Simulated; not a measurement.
# AgBr, r2SCAN: a self-consistent calculation at fixed positions

Program: an electronic-structure code (development build), plane waves with its own PAW datasets. The cell is a known structure type with other elements put in, at an estimated volume. It was generated, and needn't be a real material.

## Input

Lengths are in Å, energies in eV and positions fractional. Keys for the starting density, mixing and convergence are left out.

```yaml
crystal:
  lattice:
    - [0.0, 3.023395, 3.023395]
    - [3.023395, 0.0, 3.023395]
    - [3.023395, 3.023395, 0.0]
  atoms:
    - { symbol: Ag, position: [0.0, 0.0, 0.0] }
    - { symbol: Br, position: [0.25, 0.25, 0.25] }
kpoints:
  mp_grid: { grid: [5, 5, 5], shift: [0.0, 0.0, 0.0] }
magnetization:
  spin_polarized: false
scf:
  occupations: { method: gaussian, width: 0.2193 }
  lower_state_search: "off"
hamiltonian:
  pseudopotentials: { kind: paw }
  xc: r2scan
basis:
  ecutwfc: 500
```

## Result

- Free energy: -10397.5853 eV per cell, -5198.7927 eV per atom (its zero depends on the PAW datasets)
- Energy extrapolated to zero smearing: -10397.5853 eV per cell
- Valence electrons: 26
- k-points at the start of the run: 10
- Spin: not polarised

Electrons near each atom are the smooth valence density's integral over a sphere (radii in Å: Ag 1.40, Br 1.40). The spheres may overlap, only waves up to 11 Å⁻¹ are summed, and the values aren't ionic charges.

| Atom | Electrons |
|---|---|
| Ag 1 | 18.04 |
| Br 2 | 6.21 |

Long-wave Fourier components of the smooth valence density, as the integral over the cell of the density times exp(-iG·r), in electrons:

| h k l | d, Å | Re | Im |
|---|---|---|---|
| 0 0 1 | 3.491 | 13.9 | -3.64 |
| 0 1 0 | 3.491 | 13.9 | -3.64 |
| 1 0 0 | 3.491 | 13.9 | -3.64 |
| 1 1 1 | 3.491 | 13.9 | 3.64 |
| 0 1 1 | 3.023 | 9.86 | 0.00 |
| 1 0 1 | 3.023 | 9.86 | 0.00 |
| 1 1 0 | 3.023 | 9.86 | 0.00 |
| 0 1 -1 | 2.138 | 10.3 | 0.00 |
| 1 0 -1 | 2.138 | 10.3 | 0.00 |
| 1 1 2 | 2.138 | 10.3 | 0.00 |
| 1 2 1 | 2.138 | 10.3 | 0.00 |
| 1 -1 0 | 2.138 | 10.3 | 0.00 |
| 2 1 1 | 2.138 | 10.3 | 0.00 |
| 0 1 2 | 1.823 | 7.37 | 0.38 |

This state isn't known to be the ground state.
